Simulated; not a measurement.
# Se2TaPb, a composed functional: a self-consistent calculation at fixed positions

Program: an electronic-structure code (development build), plane waves with its own PAW datasets. The cell is a crystal's, with a point defect. It was generated, and needn't be a real material.

## Input

Lengths are in Å, energies in eV and positions fractional. Keys for the starting density, mixing and convergence are left out.

```yaml
crystal:
  lattice:
    - [3.484256, -0.00364, 0.009517]
    - [-1.74528, 3.025129, 0.004314]
    - [0.025869, 0.028476, 9.482065]
  atoms:
    - { symbol: Se, position: [0.379844, 0.696874, 0.499582] }
    - { symbol: Ta, position: [0.083226, 0.042645, 0.310664] }
    - { symbol: Se, position: [0.0037, 0.97101, 0.692633] }
    - { symbol: Pb, position: [0.001578, 0.986014, 0.996293] }
kpoints:
  mp_grid: { grid: [4, 4, 1], shift: [0, 0, 0] }
magnetization:
  spin_polarized: false
scf:
  occupations: { method: gaussian, width: 0.0167 }
hamiltonian:
  pseudopotentials: { kind: paw }
  xc:
    exchange: pbe
    correlation: pbe
    exx: { coeff: 0.243, omega: 0.269 }
basis:
  ecutwfc: 420
```

## Result

The hybrid ran on the mesh above. Its free energy and density were then corrected to a 6×6×2 mesh, by adding the change that a PBE run showed between the two meshes.

- Free energy: -32781.3629 eV per cell, -8195.3407 eV per atom (its zero depends on the PAW datasets)
- Valence electrons: 59
- k-points at the start of the run: 10
- Spin: not polarised

Electrons near each atom are the smooth valence density's integral over a sphere (radii in Å: Se 1.40, Ta 1.40, Pb 1.40). The spheres may overlap, only waves up to 11 Å⁻¹ are summed, and the values aren't ionic charges.

| Atom | Electrons |
|---|---|
| Se 1 | 15.12 |
| Ta 2 | 10.84 |
| Se 3 | 14.83 |
| Pb 4 | 11.94 |

Long-wave Fourier components of the smooth valence density, as the integral over the cell of the density times exp(-iG·r), in electrons:

| h k l | d, Å | Re | Im |
|---|---|---|---|
| 0 0 1 | 9.482 | -12.2 | 3.47 |
| 0 0 2 | 4.741 | 6.81 | -1.72 |
| 0 0 3 | 3.161 | 12.7 | -2.30 |
| 0 1 0 | 3.023 | 20.8 | 11.2 |
| 1 -1 0 | 3.022 | 19.9 | 5.32 |
| 1 0 0 | 3.016 | 16.0 | -11.0 |
| 0 1 1 | 2.885 | 1.50 | -4.99 |
| 1 0 1 | 2.881 | 6.54 | 13.5 |
| 1 -1 1 | 2.880 | 6.22 | -4.60 |
| 1 -1 -1 | 2.877 | 4.96 | -13.3 |
| 0 1 -1 | 2.875 | 7.98 | -13.7 |
| 1 0 -1 | 2.868 | 11.7 | 3.22 |
| 0 1 2 | 2.556 | -5.67 | 6.82 |
| 1 0 2 | 2.554 | -9.62 | -7.74 |

This state isn't known to be the ground state.
